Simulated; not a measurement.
# AgI2CN, a composed functional: a self-consistent calculation at fixed positions

Program: an electronic-structure code (development build), plane waves with its own PAW datasets. The system is an isolated atom, molecule or cluster in a periodic box.

## Input

Lengths are in Å, energies in eV and positions fractional. Keys for the starting density, mixing and convergence are left out.

```yaml
crystal:
  lattice:
    - [12.351539, 0.0, 0.0]
    - [0.0, 11.367505, 0.0]
    - [0.0, 0.0, 11.776251]
  atoms:
    - { symbol: Ag, position: [0.43832926, 0.461612885, 0.468403283] }
    - { symbol: I, position: [0.329079985, 0.643407681, 0.344215221] }
    - { symbol: I, position: [0.328182986, 0.356592319, 0.655784779] }
    - { symbol: C, position: [0.585784543, 0.408768431, 0.423112493] }
    - { symbol: "N", position: [0.671817014, 0.379035089, 0.397513993] }
kpoints:
  mp_grid: { grid: [1, 1, 1], shift: [0.0, 0.0, 0.0] }
magnetization:
  spin_polarized: false
scf:
  occupations: { method: gaussian, width: 0.1303 }
  lower_state_search: "off"
hamiltonian:
  pseudopotentials: { kind: paw }
  xc: { exchange: { rpw86: 0.26, pbe: 0.74 }, correlation: lyp }
basis:
  ecutwfc: 420
```

## Result

- Free energy: -23278.9527 eV per cell, -4655.7905 eV per atom (its zero depends on the PAW datasets)
- Energy extrapolated to zero smearing: -23278.8843 eV per cell
- Valence electrons: 62
- k-points at the start of the run: 1
- Spin: not polarised

Electrons near each atom are the smooth valence density's integral over a sphere (radii in Å: Ag 1.40, I 1.40, C 1.06, N 1.02). The spheres may overlap, only waves up to 11 Å⁻¹ are summed, and the values aren't ionic charges.

| Atom | Electrons |
|---|---|
| Ag 1 | 17.99 |
| I 2 | 14.91 |
| I 3 | 14.91 |
| C 4 | 4.64 |
| N 5 | 5.20 |

Long-wave Fourier components of the smooth valence density, as its integral over the cell times exp(-iG·r), in electrons:

| h k l | d, Å | Re | Im |
|---|---|---|---|
| 1 0 0 | 12.351 | -38.1 | -29.2 |
| 0 0 1 | 11.776 | -43.5 | -8.43 |
| 0 1 0 | 11.367 | -44.7 | -9.91 |
| 1 0 1 | 8.523 | 31.3 | 23.0 |
| 1 0 -1 | 8.523 | 26.9 | 10.7 |
| 1 1 0 | 8.364 | 31.9 | 26.0 |
| 1 -1 0 | 8.364 | 27.1 | 11.8 |
| 0 1 1 | 8.179 | 49.7 | 15.6 |
| 0 1 -1 | 8.179 | 16.7 | 1.65 |
| 1 1 1 | 6.819 | -33.5 | -42.3 |
| 1 1 -1 | 6.819 | -17.1 | 6.39 |
| 1 -1 1 | 6.819 | -16.4 | 8.67 |
| 1 -1 -1 | 6.819 | -27.6 | -19.1 |
| 2 0 0 | 6.176 | -5.11 | 29.5 |

This state isn't known to be the ground state.
